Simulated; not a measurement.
# O3PbTi, PBE with spin-orbit coupling: a self-consistent calculation at fixed positions

Program: an electronic-structure code (development build), plane waves with its own PAW datasets. The cell is strained, with displaced atoms. It was generated, and needn't be a real material.

## Input

Lengths are in Å, energies in eV and positions fractional. Keys for the starting density, mixing and convergence are left out.

```yaml
crystal:
  lattice:
    - [4.03136456, -0.01887677, 0.00332673]
    - [-0.01887677, 3.95042914, 0.04011355]
    - [0.00352349, 0.0424861, 4.18320744]
  atoms:
    - { symbol: O, position: [0.50252592, 0.00325862, 0.59856321] }
    - { symbol: O, position: [0.00324627, 0.48688572, 0.60252588] }
    - { symbol: O, position: [0.49266728, 0.50016159, 0.13231102] }
    - { symbol: Pb, position: [0.00131702, 0.99708002, 0.98193207] }
    - { symbol: Ti, position: [0.49121674, 0.51970062, 0.53530032] }
kpoints:
  mp_grid: { grid: [5, 5, 4], shift: [0.5, 0.0, 0.5] }
magnetization:
  noncollinear: true
  spin_orbit: true
scf:
  occupations: { method: fermi_dirac, width: 0.0159 }
hamiltonian:
  pseudopotentials: { kind: paw_fr }
  xc: pbe
basis:
  ecutwfc: 420
```

## Result

- Free energy: -16150.7644 eV per cell, -3230.1529 eV per atom (its zero depends on the PAW datasets)
- Energy extrapolated to zero smearing: -16150.7644 eV per cell
- Valence electrons: 44
- k-points at the start of the run: 50
- Spin: spinor wavefunctions, with every site's spin moment under 0.01 μB

Electrons near each atom are the smooth valence density's integral over a sphere (radii in Å: O 0.95, Pb 1.40, Ti 1.40). The spheres may overlap, only waves up to 11 Å⁻¹ are summed, and the values aren't ionic charges.

| Atom | Electrons |
|---|---|
| O 1 | 5.68 |
| O 2 | 5.66 |
| O 3 | 5.73 |
| Pb 4 | 11.82 |
| Ti 5 | 12.14 |

Long-wave Fourier components of the smooth valence density, as the integral over the cell of the density times exp(-iG·r), in electrons:

| h k l | d, Å | Re | Im |
|---|---|---|---|
| 0 0 1 | 4.183 | -3.93 | 5.29 |
| 1 0 0 | 4.031 | -4.32 | -0.82 |
| 0 1 0 | 3.950 | -4.26 | 0.72 |
| 1 0 1 | 2.905 | 11.1 | 2.82 |
| 0 1 1 | 2.901 | 11.0 | 2.12 |
| 1 0 -1 | 2.900 | 11.1 | -2.41 |
| 0 1 -1 | 2.843 | 10.6 | -2.76 |
| 1 -1 0 | 2.835 | 9.42 | 1.68 |
| 1 1 0 | 2.808 | 9.41 | -0.31 |
| 1 -1 -1 | 2.361 | 8.73 | 3.92 |
| 1 1 1 | 2.348 | 8.56 | -4.60 |
| 1 -1 1 | 2.332 | 7.96 | -6.54 |
| 1 1 -1 | 2.314 | 7.86 | 5.77 |
| 0 0 2 | 2.091 | 10.7 | -10.5 |

This state isn't known to be the ground state.
